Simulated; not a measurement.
# Ag2PtCa3As3, PBE: a self-consistent calculation at fixed positions

Program: an electronic-structure code (development build), plane waves with its own PAW datasets. The cell is a crystal's, with a point defect. It was generated, and needn't be a real material.

## Input

Lengths are in Å, energies in eV and positions fractional. Keys for the starting density, mixing and convergence are left out.

```yaml
crystal:
  lattice:
    - [7.057298, 0.045339, -0.002579]
    - [-3.489384, 5.975301, 0.04897]
    - [-0.001529, 0.032633, 4.166672]
  atoms:
    - { symbol: Ag, position: [0.249179, 0.000757, 0.005187] }
    - { symbol: Pt, position: [0.753111, 0.750622, 0.999897] }
    - { symbol: Ag, position: [0.003864, 0.25563, 0.979011] }
    - { symbol: Ca, position: [0.58825, 0.006738, 0.49586] }
    - { symbol: Ca, position: [0.41548, 0.404166, 0.507279] }
    - { symbol: Ca, position: [0.999443, 0.591117, 0.49191] }
    - { symbol: As, position: [0.325596, 0.663043, 0.004245] }
    - { symbol: As, position: [0.66961, 0.330597, 0.994854] }
    - { symbol: As, position: [0.999163, 0.998545, 0.488183] }
kpoints:
  mp_grid: { grid: [3, 3, 4], shift: [0.5, 0.5, 0.0] }
magnetization:
  spin_polarized: false
scf:
  occupations: { method: fermi_dirac }
  lower_state_search: "off"
hamiltonian:
  pseudopotentials: { kind: paw }
  xc: pbe
basis:
  ecutwfc: 420
```

## Result

- Free energy: -47729.9625 eV per cell, -5303.3292 eV per atom (its zero depends on the PAW datasets)
- Energy extrapolated to zero smearing: -47729.9090 eV per cell
- Valence electrons: 131
- k-points at the start of the run: 19
- Spin: not polarised

Electrons near each atom are the smooth valence density's integral over a sphere (radii in Å: Ag 1.40, Pt 1.40, Ca 1.40, As 1.40). The spheres may overlap, only waves up to 11 Å⁻¹ are summed, and the values aren't ionic charges.

| Atom | Electrons |
|---|---|
| Ag 1 | 18.20 |
| Pt 2 | 16.93 |
| Ag 3 | 18.21 |
| Ca 4 | 8.57 |
| Ca 5 | 8.57 |
| Ca 6 | 8.59 |
| As 7 | 14.21 |
| As 8 | 14.25 |
| As 9 | 14.19 |

Long-wave Fourier components of the smooth valence density, as its integral over the cell times exp(-iG·r), in electrons:

| h k l | d, Å | Re | Im |
|---|---|---|---|
| 1 0 0 | 6.117 | 12.2 | -1.52 |
| 1 -1 0 | 6.048 | 9.09 | -1.28 |
| 0 1 0 | 5.997 | 10.8 | -1.94 |
| 0 0 1 | 4.166 | 34.8 | 0.47 |
| 2 -1 0 | 3.528 | 12.0 | 14.5 |
| 1 1 0 | 3.498 | 12.1 | -13.9 |
| 1 -2 0 | 3.459 | 11.3 | -14.9 |
| 1 0 1 | 3.455 | -3.57 | -1.76 |
| 0 1 1 | 3.447 | -1.71 | -2.93 |
| 1 -1 -1 | 3.445 | -4.08 | 0.74 |
| 1 0 -1 | 3.432 | -2.06 | -2.83 |
| 1 -1 1 | 3.417 | -7.66 | 0.40 |
| 0 1 -1 | 3.397 | -7.08 | 0.00 |
| 2 0 0 | 3.058 | -1.34 | -0.70 |

This state isn't known to be the ground state.
